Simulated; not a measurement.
# Pt2LaAl3Ag3SI, r2SCAN: a self-consistent calculation at fixed positions

Program: an electronic-structure code (development build), plane waves with its own PAW datasets. The cell is a stack of two films. It was generated, and needn't be a real material.

## Input

Lengths are in Å, energies in eV and positions fractional. Keys for the starting density, mixing and convergence are left out.

```yaml
crystal:
  lattice:
    - [4.491936, -0.001855, 0.002565]
    - [0.002117, -5.052265, 1.5e-05]
    - [0.005587, -2.9e-05, 9.83039]
  atoms:
    - { symbol: Pt, position: [0.814774, 0.51678, 0.391385] }
    - { symbol: Pt, position: [0.806961, 0.008151, 0.246063] }
    - { symbol: La, position: [0.804381, 0.543108, 0.095243] }
    - { symbol: Al, position: [0.312449, 0.01382, 0.080731] }
    - { symbol: Al, position: [0.323756, 0.280665, 0.319968] }
    - { symbol: Al, position: [0.313843, 0.780421, 0.320522] }
    - { symbol: Ag, position: [0.985255, 0.716934, 0.853923] }
    - { symbol: Ag, position: [0.979872, 0.225406, 0.598343] }
    - { symbol: Ag, position: [0.47878, 0.700919, 0.617159] }
    - { symbol: S, position: [0.966598, 0.682688, 0.62143] }
    - { symbol: I, position: [0.491417, 0.225245, 0.86117] }
kpoints:
  mp_grid: { grid: [4, 4, 2], shift: [0.0, 0.0, 0.5] }
magnetization:
  spin_polarized: false
scf:
  occupations: { method: fermi_dirac }
  lower_state_search: "off"
hamiltonian:
  pseudopotentials: { kind: paw }
  xc: r2scan
basis:
  ecutwfc: 500
```

## Result

- Free energy: -64207.0461 eV per cell, -5837.0042 eV per atom (its zero depends on the PAW datasets)
- Energy extrapolated to zero smearing: -64206.9896 eV per cell
- Valence electrons: 136
- k-points at the start of the run: 16
- Spin: not polarised

Electrons near each atom are the smooth valence density's integral over a sphere (radii in Å: Pt 1.40, La 1.40, Al 1.40, Ag 1.40, S 1.32, I 1.40). The spheres may overlap, only waves up to 11 Å⁻¹ are summed, and the values aren't ionic charges.

| Atom | Electrons |
|---|---|
| Pt 1 | 17.20 |
| Pt 2 | 17.16 |
| La 3 | 8.40 |
| Al 4 | 2.18 |
| Al 5 | 2.30 |
| Al 6 | 2.33 |
| Ag 7 | 18.23 |
| Ag 8 | 18.11 |
| Ag 9 | 18.34 |
| S 10 | 5.89 |
| I 11 | 15.19 |

Long-wave Fourier components of the smooth valence density, as its integral over the cell times exp(-iG·r), in electrons:

| h k l | d, Å | Re | Im |
|---|---|---|---|
| 0 0 1 | 9.830 | -15.6 | 13.8 |
| 0 1 0 | 5.052 | -10.9 | 8.44 |
| 0 0 2 | 4.915 | -9.94 | 1.53 |
| 0 1 1 | 4.494 | 4.73 | -6.22 |
| 0 1 -1 | 4.494 | 14.1 | 6.38 |
| 1 0 0 | 4.492 | 17.7 | 30.4 |
| 1 0 1 | 4.087 | 15.4 | -9.54 |
| 1 0 -1 | 4.084 | -25.5 | -0.36 |
| 0 1 2 | 3.523 | -14.4 | -9.79 |
| 0 1 -2 | 3.523 | -16.5 | 3.08 |
| 1 1 0 | 3.358 | -2.64 | -2.94 |
| 1 -1 0 | 3.356 | -1.13 | -6.08 |
| 1 0 2 | 3.318 | -6.48 | -4.01 |
| 1 0 -2 | 3.314 | 4.97 | -9.14 |

This state isn't known to be the ground state.
